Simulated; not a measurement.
# Cd2Ni6N2, PBE: a self-consistent calculation at fixed positions

Program: an electronic-structure code (development build), plane waves with its own PAW datasets. The cell is strained, with displaced atoms. It was generated, and needn't be a real material.

## Input

Lengths are in Å, energies in eV and positions fractional. Keys for the starting density, mixing and convergence are left out.

```yaml
crystal:
  lattice:
    - [7.869441, -0.228581, 0.133446]
    - [-0.11429, 4.077014, -0.164673]
    - [0.066723, -0.164673, 3.880801]
  atoms:
    - { symbol: Cd, position: [0.009115, 0.988845, 0.024717] }
    - { symbol: Cd, position: [0.498891, 0.013794, 0.039938] }
    - { symbol: Ni, position: [0.013441, 0.506433, 0.482149] }
    - { symbol: Ni, position: [0.499818, 0.497457, 0.472107] }
    - { symbol: Ni, position: [0.240034, 0.006537, 0.510399] }
    - { symbol: Ni, position: [0.746511, 0.022659, 0.533589] }
    - { symbol: Ni, position: [0.252595, 0.53173, 0.000134] }
    - { symbol: Ni, position: [0.764956, 0.49164, 0.966363] }
    - { symbol: "N", position: [0.254859, 0.496116, 0.463556] }
    - { symbol: "N", position: [0.758755, 0.516581, 0.511187] }
kpoints:
  mp_grid: { grid: [3, 5, 5], shift: [0.0, 0.5, 0.5] }
magnetization:
  spin_polarized: false
scf:
  occupations: { method: fermi_dirac }
  lower_state_search: "off"
hamiltonian:
  pseudopotentials: { kind: paw }
  xc: pbe
basis:
  ecutwfc: 420
```

## Result

- Free energy: -52314.7434 eV per cell, -5231.4743 eV per atom (its zero depends on the PAW datasets)
- Energy extrapolated to zero smearing: -52314.6155 eV per cell
- Valence electrons: 158
- k-points at the start of the run: 38
- Spin: not polarised

Electrons near each atom are the smooth valence density's integral over a sphere (radii in Å: Cd 1.40, Ni 1.38, N 1.02). The spheres may overlap, only waves up to 11 Å⁻¹ are summed, and the values aren't ionic charges.

| Atom | Electrons |
|---|---|
| Cd 1 | 18.89 |
| Cd 2 | 18.85 |
| Ni 3 | 17.94 |
| Ni 4 | 17.80 |
| Ni 5 | 17.74 |
| Ni 6 | 17.68 |
| Ni 7 | 18.01 |
| Ni 8 | 18.01 |
| N 9 | 4.98 |
| N 10 | 4.92 |

Long-wave Fourier components of the smooth valence density, as its integral over the cell times exp(-iG·r), in electrons:

| h k l | d, Å | Re | Im |
|---|---|---|---|
| 1 0 0 | 7.857 | 2.05 | -2.72 |
| 0 1 0 | 4.062 | -6.67 | -0.16 |
| 2 0 0 | 3.929 | -6.66 | -2.66 |
| 0 0 1 | 3.870 | -7.01 | -3.89 |
| 1 -1 0 | 3.692 | -5.42 | -3.14 |
| 1 1 0 | 3.530 | 4.20 | 3.06 |
| 1 0 1 | 3.514 | -5.99 | 2.73 |
| 1 0 -1 | 3.430 | 7.11 | -2.51 |
| 0 1 -1 | 2.923 | 5.49 | 3.70 |
| 2 -1 0 | 2.905 | 5.50 | -5.18 |
| 2 0 1 | 2.800 | 4.60 | -9.33 |
| 1 -1 1 | 2.797 | -2.27 | -2.89 |
| 2 1 0 | 2.749 | 5.04 | -4.36 |
| 2 0 -1 | 2.716 | 5.63 | 19.8 |

This state isn't known to be the ground state.
